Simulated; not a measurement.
# YInAg2, PBE: a self-consistent calculation at fixed positions

Program: an electronic-structure code (development build), plane waves with its own PAW datasets. The cell is a known structure type with other elements put in, then strained and with its atoms displaced. It was generated, and needn't be a real material.

## Input

Lengths are in Å, energies in eV and positions fractional. Keys for the starting density, mixing and convergence are left out.

```yaml
crystal:
  lattice:
    - [0.002136, 3.405808, 3.401348]
    - [3.397861, 0.004799, 3.398686]
    - [3.388224, 3.393509, 0.014436]
  atoms:
    - { symbol: "Y", position: [0.500885, 0.519624, 0.488694] }
    - { symbol: In, position: [0.016223, 0.98576, 0.002854] }
    - { symbol: Ag, position: [0.250155, 0.250138, 0.252786] }
    - { symbol: Ag, position: [0.737137, 0.750276, 0.758032] }
kpoints:
  mp_grid: { grid: [5, 5, 5], shift: [0.5, 0.5, 0.0] }
magnetization:
  spin_polarized: false
scf:
  occupations: { method: fermi_dirac }
  lower_state_search: "off"
hamiltonian:
  pseudopotentials: { kind: paw }
  xc: pbe
basis:
  ecutwfc: 420
```

## Result

- Free energy: -24628.9085 eV per cell, -6157.2271 eV per atom (its zero depends on the PAW datasets)
- Energy extrapolated to zero smearing: -24628.8821 eV per cell
- Valence electrons: 62
- k-points at the start of the run: 63
- Spin: not polarised

Electrons near each atom are the smooth valence density's integral over a sphere (radii in Å: Y 1.40, In 1.40, Ag 1.40). The spheres may overlap, only waves up to 11 Å⁻¹ are summed, and the values aren't ionic charges.

| Atom | Electrons |
|---|---|
| Y 1 | 8.99 |
| In 2 | 11.58 |
| Ag 3 | 18.22 |
| Ag 4 | 18.22 |

Long-wave Fourier components of the smooth valence density, as the integral over the cell of the density times exp(-iG·r), in electrons:

| h k l | d, Å | Re | Im |
|---|---|---|---|
| 1 1 1 | 3.927 | 3.14 | 0.12 |
| 1 0 0 | 3.924 | 1.16 | -0.95 |
| 0 1 0 | 3.920 | 2.45 | 1.67 |
| 0 0 1 | 3.905 | 2.92 | -0.67 |
| 1 0 1 | 3.397 | -13.1 | -0.77 |
| 1 1 0 | 3.393 | -13.1 | -1.95 |
| 0 1 1 | 3.392 | -13.1 | 1.25 |
| 2 1 1 | 2.407 | 30.5 | -0.11 |
| 1 -1 0 | 2.403 | 30.4 | 0.17 |
| 1 2 1 | 2.403 | 30.5 | -0.27 |
| 1 1 2 | 2.398 | 30.5 | -0.85 |
| 1 0 -1 | 2.395 | 30.4 | 0.73 |
| 0 1 -1 | 2.395 | 30.3 | 0.58 |
| 2 0 1 | 2.051 | 2.90 | -1.21 |

This state isn't known to be the ground state.
